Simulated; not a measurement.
# Ir3ErB2, r2SCAN: a self-consistent calculation at fixed positions

Program: an electronic-structure code (development build), plane waves with its own PAW datasets. The cell is a known structure type with other elements put in, at an estimated volume. It was generated, and needn't be a real material.

## Input

Lengths are in Å, energies in eV and positions fractional. Keys for the starting density, mixing and convergence are left out.

```yaml
crystal:
  lattice:
    - [2.679621, 4.64124, 0.0]
    - [-2.679621, 4.64124, 0.0]
    - [0.0, 0.0, 3.175219]
  atoms:
    - { symbol: Ir, position: [0.5, 0.5, 0.5] }
    - { symbol: Ir, position: [0.5, 0.0, 0.5] }
    - { symbol: Ir, position: [0.0, 0.5, 0.5] }
    - { symbol: Er, position: [0.0, 0.0, 0.0] }
    - { symbol: B, position: [0.3333, 0.3334, 0.0] }
    - { symbol: B, position: [0.6666, 0.6667, 0.0] }
kpoints:
  mp_grid: { grid: [4, 4, 6], shift: [0.0, 0.0, 0.0] }
magnetization:
  spin_polarized: false
scf:
  occupations: { method: fermi_dirac }
  lower_state_search: standard
hamiltonian:
  pseudopotentials: { kind: paw }
  xc: r2scan
basis:
  ecutwfc: 500
```

## Result

- Free energy: -48260.0252 eV per cell, -8043.3375 eV per atom (its zero depends on the PAW datasets)
- Energy extrapolated to zero smearing: -48259.8119 eV per cell
- Valence electrons: 79
- k-points at the start of the run: 52 (the crystal's symmetry wasn't imposed)
- Spin: not polarised

Electrons near each atom are the smooth valence density's integral over a sphere (radii in Å: Ir 1.40, Er 1.40, B 1.15). The spheres may overlap, only waves up to 11 Å⁻¹ are summed, and the values aren't ionic charges.

| Atom | Electrons |
|---|---|
| Ir 1 | 16.43 |
| Ir 2 | 16.43 |
| Ir 3 | 16.43 |
| Er 4 | 20.03 |
| B 5 | 3.16 |
| B 6 | 3.16 |

Long-wave Fourier components of the smooth valence density, as its integral over the cell times exp(-iG·r), in electrons:

| h k l | d, Å | Re | Im |
|---|---|---|---|
| 1 1 0 | 4.641 | 2.44 | 0.00 |
| 0 1 0 | 4.641 | 2.44 | 0.00 |
| 1 0 0 | 4.641 | 2.44 | 0.00 |
| 0 0 1 | 3.175 | -13.5 | 0.00 |
| 1 2 0 | 2.680 | 6.55 | 0.00 |
| 2 1 0 | 2.680 | 6.55 | 0.00 |
| 1 -1 0 | 2.680 | 6.55 | 0.00 |
| 1 1 1 | 2.621 | 20.7 | 0.00 |
| 1 1 -1 | 2.621 | 20.7 | 0.00 |
| 0 1 1 | 2.621 | 20.7 | 0.00 |
| 0 1 -1 | 2.621 | 20.7 | 0.00 |
| 1 0 1 | 2.621 | 20.7 | 0.00 |
| 1 0 -1 | 2.621 | 20.7 | 0.00 |
| 2 2 0 | 2.321 | 32.9 | 0.00 |

This state isn't known to be the ground state.
